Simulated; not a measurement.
# Ru2As4, LDA: a self-consistent calculation at fixed positions

Program: an electronic-structure code (development build), plane waves with its own PAW datasets. The cell is strained, with displaced atoms. It was generated, and needn't be a real material.

## Input

Lengths are in Å, energies in eV and positions fractional. Keys for the starting density, mixing and convergence are left out.

```yaml
crystal:
  lattice:
    - [5.268104, -0.03928, 0.063587]
    - [-0.044747, 6.165145, 0.015044]
    - [0.034775, 0.007222, 2.963549]
  atoms:
    - { symbol: Ru, position: [0.0172, 0.036047, 0.018676] }
    - { symbol: Ru, position: [0.491481, 0.519104, 0.529343] }
    - { symbol: As, position: [0.171702, 0.423932, 0.988134] }
    - { symbol: As, position: [0.835811, 0.637892, 0.968626] }
    - { symbol: As, position: [0.632798, 0.125966, 0.495053] }
    - { symbol: As, position: [0.342908, 0.853722, 0.520111] }
kpoints:
  mp_grid: { grid: [4, 3, 6], shift: [0.0, 0.0, 0.0] }
magnetization:
  spin_polarized: false
scf:
  occupations: { method: tetrahedron }
  lower_state_search: "off"
hamiltonian:
  pseudopotentials: { kind: paw }
  xc: lda
basis:
  ecutwfc: 420
```

## Result

- Free energy: -30611.8287 eV per cell, -5101.9714 eV per atom (its zero depends on the PAW datasets)
- Valence electrons: 92
- k-points at the start of the run: 38
- Spin: not polarised

Electrons near each atom are the smooth valence density's integral over a sphere (radii in Å: Ru 1.40, As 1.40). The spheres may overlap, only waves up to 11 Å⁻¹ are summed, and the values aren't ionic charges.

| Atom | Electrons |
|---|---|
| Ru 1 | 15.25 |
| Ru 2 | 15.88 |
| As 3 | 14.75 |
| As 4 | 14.47 |
| As 5 | 14.32 |
| As 6 | 14.65 |

Long-wave Fourier components of the smooth valence density, as its integral over the cell times exp(-iG·r), in electrons:

| h k l | d, Å | Re | Im |
|---|---|---|---|
| 0 1 0 | 6.165 | -3.24 | 3.65 |
| 1 0 0 | 5.267 | -3.09 | -3.68 |
| 1 -1 0 | 4.034 | 3.85 | 3.85 |
| 1 1 0 | 3.975 | 6.39 | 0.63 |
| 0 2 0 | 3.082 | 19.8 | -8.74 |
| 0 0 1 | 2.963 | -0.06 | 4.31 |
| 1 -2 0 | 2.678 | -25.8 | -3.88 |
| 0 1 1 | 2.676 | -12.1 | -4.87 |
| 0 1 -1 | 2.665 | -6.82 | 2.87 |
| 1 2 0 | 2.643 | 30.4 | -6.68 |
| 2 0 0 | 2.633 | 2.73 | -1.08 |
| 1 0 1 | 2.609 | 36.8 | -1.75 |
| 1 0 -1 | 2.556 | 35.7 | 1.74 |
| 2 -1 0 | 2.435 | 25.8 | 1.51 |

This state isn't known to be the ground state.
